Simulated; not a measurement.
# Ir3ScB, PBE: a self-consistent calculation at fixed positions

Program: an electronic-structure code (development build), plane waves with its own PAW datasets. The cell is strained, with displaced atoms. It was generated, and needn't be a real material.

## Input

Lengths are in Å, energies in eV and positions fractional. Keys for the starting density, mixing and convergence are left out.

```yaml
crystal:
  lattice:
    - [3.873734, -0.041776, 0.030573]
    - [-0.041776, 4.081306, -0.027941]
    - [0.030573, -0.027941, 3.959389]
  atoms:
    - { symbol: Ir, position: [0.015377, 0.495847, 0.507497], spin: 1, spin_axis: [-0.3597, -0.70483, -0.61142] }
    - { symbol: Ir, position: [0.508326, 0.973558, 0.474495], spin: 1, spin_axis: [0.07953, 0.68306, -0.72602] }
    - { symbol: Ir, position: [0.502195, 0.489648, 0.988887], spin: 1, spin_axis: [-0.00924, 0.50887, 0.86079] }
    - { symbol: Sc, position: [0.00323, 0.007051, 0.016006] }
    - { symbol: B, position: [0.497916, 0.49498, 0.491992] }
kpoints:
  mp_grid: { grid: [5, 5, 5], shift: [0.0, 0.0, 0.0] }
magnetization:
  noncollinear: true
  spin_orbit: false
scf:
  occupations: { method: fermi_dirac }
hamiltonian:
  pseudopotentials: { kind: paw }
  xc: pbe
basis:
  ecutwfc: 420
```

## Result

- Free energy: -38099.4212 eV per cell, -7619.8842 eV per atom (its zero depends on the PAW datasets)
- Energy extrapolated to zero smearing: -38099.3904 eV per cell
- Valence electrons: 65
- k-points at the start of the run: 125
- Spin: spinor wavefunctions, with every site's spin moment under 0.01 μB

Electrons near each atom are the smooth valence density's integral over a sphere (radii in Å: Ir 1.40, Sc 1.40, B 1.15). The spheres may overlap, only waves up to 11 Å⁻¹ are summed, and the values aren't ionic charges.

| Atom | Electrons |
|---|---|
| Ir 1 | 16.67 |
| Ir 2 | 16.50 |
| Ir 3 | 16.58 |
| Sc 4 | 9.97 |
| B 5 | 4.60 |

Long-wave Fourier components of the smooth valence density, as its integral over the cell times exp(-iG·r), in electrons:

| h k l | d, Å | Re | Im |
|---|---|---|---|
| 0 1 0 | 4.080 | -6.76 | 0.53 |
| 0 0 1 | 3.959 | -6.36 | -1.42 |
| 1 0 0 | 3.873 | -6.40 | -0.57 |
| 0 1 -1 | 2.861 | -2.16 | 1.00 |
| 1 -1 0 | 2.839 | -1.84 | 2.63 |
| 0 1 1 | 2.822 | -1.58 | -5.28 |
| 1 0 1 | 2.790 | -2.06 | 1.18 |
| 1 1 0 | 2.780 | -2.01 | -0.25 |
| 1 0 -1 | 2.747 | -2.22 | -0.25 |
| 1 -1 1 | 2.330 | 25.8 | -2.17 |
| 1 -1 -1 | 2.284 | 24.5 | -3.61 |
| 1 1 1 | 2.277 | 24.6 | 1.08 |
| 1 1 -1 | 2.273 | 25.0 | -0.45 |
| 0 2 0 | 2.040 | 22.1 | 2.68 |

This state isn't known to be the ground state.
